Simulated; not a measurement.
# Pb2Sr2F2, PBE: a self-consistent calculation at fixed positions

Program: an electronic-structure code (development build), plane waves with its own PAW datasets. The cell is disordered. It was generated, and needn't be a real material.

## Input

Lengths are in Å, energies in eV and positions fractional. Keys for the starting density, mixing and convergence are left out.

```yaml
crystal:
  lattice:
    - [4.295191, -0.942151, 0.224812]
    - [0.012014, 6.339076, 0.006131]
    - [-0.725276, -0.371536, 5.108599]
  atoms:
    - { symbol: Pb, position: [0.983431, 0.513561, 0.358339] }
    - { symbol: Pb, position: [0.028777, 0.719927, 0.878613] }
    - { symbol: Sr, position: [0.787543, 0.996879, 0.32886] }
    - { symbol: Sr, position: [0.387601, 0.311201, 0.954648] }
    - { symbol: F, position: [0.493773, 0.769769, 0.679354] }
    - { symbol: F, position: [0.493914, 0.509733, 0.526067] }
kpoints:
  mp_grid: { grid: [4, 3, 4], shift: [0.5, 0.5, 0.0] }
magnetization:
  spin_polarized: false
scf:
  occupations: { method: fermi_dirac }
  lower_state_search: "off"
hamiltonian:
  pseudopotentials: { kind: paw }
  xc: pbe
basis:
  ecutwfc: 420
```

## Result

- Free energy: -32516.5839 eV per cell, -5419.4307 eV per atom (its zero depends on the PAW datasets)
- Energy extrapolated to zero smearing: -32516.5560 eV per cell
- Valence electrons: 62
- k-points at the start of the run: 24
- Spin: not polarised

Electrons near each atom are the smooth valence density's integral over a sphere (radii in Å: Pb 1.40, Sr 1.40, F 0.96). The spheres may overlap, only waves up to 11 Å⁻¹ are summed, and the values aren't ionic charges.

| Atom | Electrons |
|---|---|
| Pb 1 | 12.21 |
| Pb 2 | 12.15 |
| Sr 3 | 8.07 |
| Sr 4 | 8.07 |
| F 5 | 6.72 |
| F 6 | 6.73 |

Long-wave Fourier components of the smooth valence density, as its integral over the cell times exp(-iG·r), in electrons:

| h k l | d, Å | Re | Im |
|---|---|---|---|
| 0 1 0 | 6.171 | -14.8 | 12.5 |
| 0 0 1 | 5.140 | -4.56 | 1.57 |
| 1 0 0 | 4.286 | 4.16 | 0.87 |
| 0 1 -1 | 4.133 | 15.2 | -2.07 |
| 1 -1 0 | 3.947 | -0.85 | -0.95 |
| 0 1 1 | 3.788 | -4.24 | -2.23 |
| 1 0 -1 | 3.445 | -2.96 | 2.15 |
| 1 1 0 | 3.208 | -3.40 | 11.5 |
| 1 -1 -1 | 3.168 | -2.32 | -16.1 |
| 1 0 1 | 3.158 | 11.5 | -15.4 |
| 1 -1 1 | 3.094 | 4.69 | -7.31 |
| 0 2 0 | 3.085 | 1.88 | 0.41 |
| 1 1 -1 | 2.869 | -4.72 | 4.84 |
| 1 -2 0 | 2.812 | 2.17 | 14.5 |

This state isn't known to be the ground state.
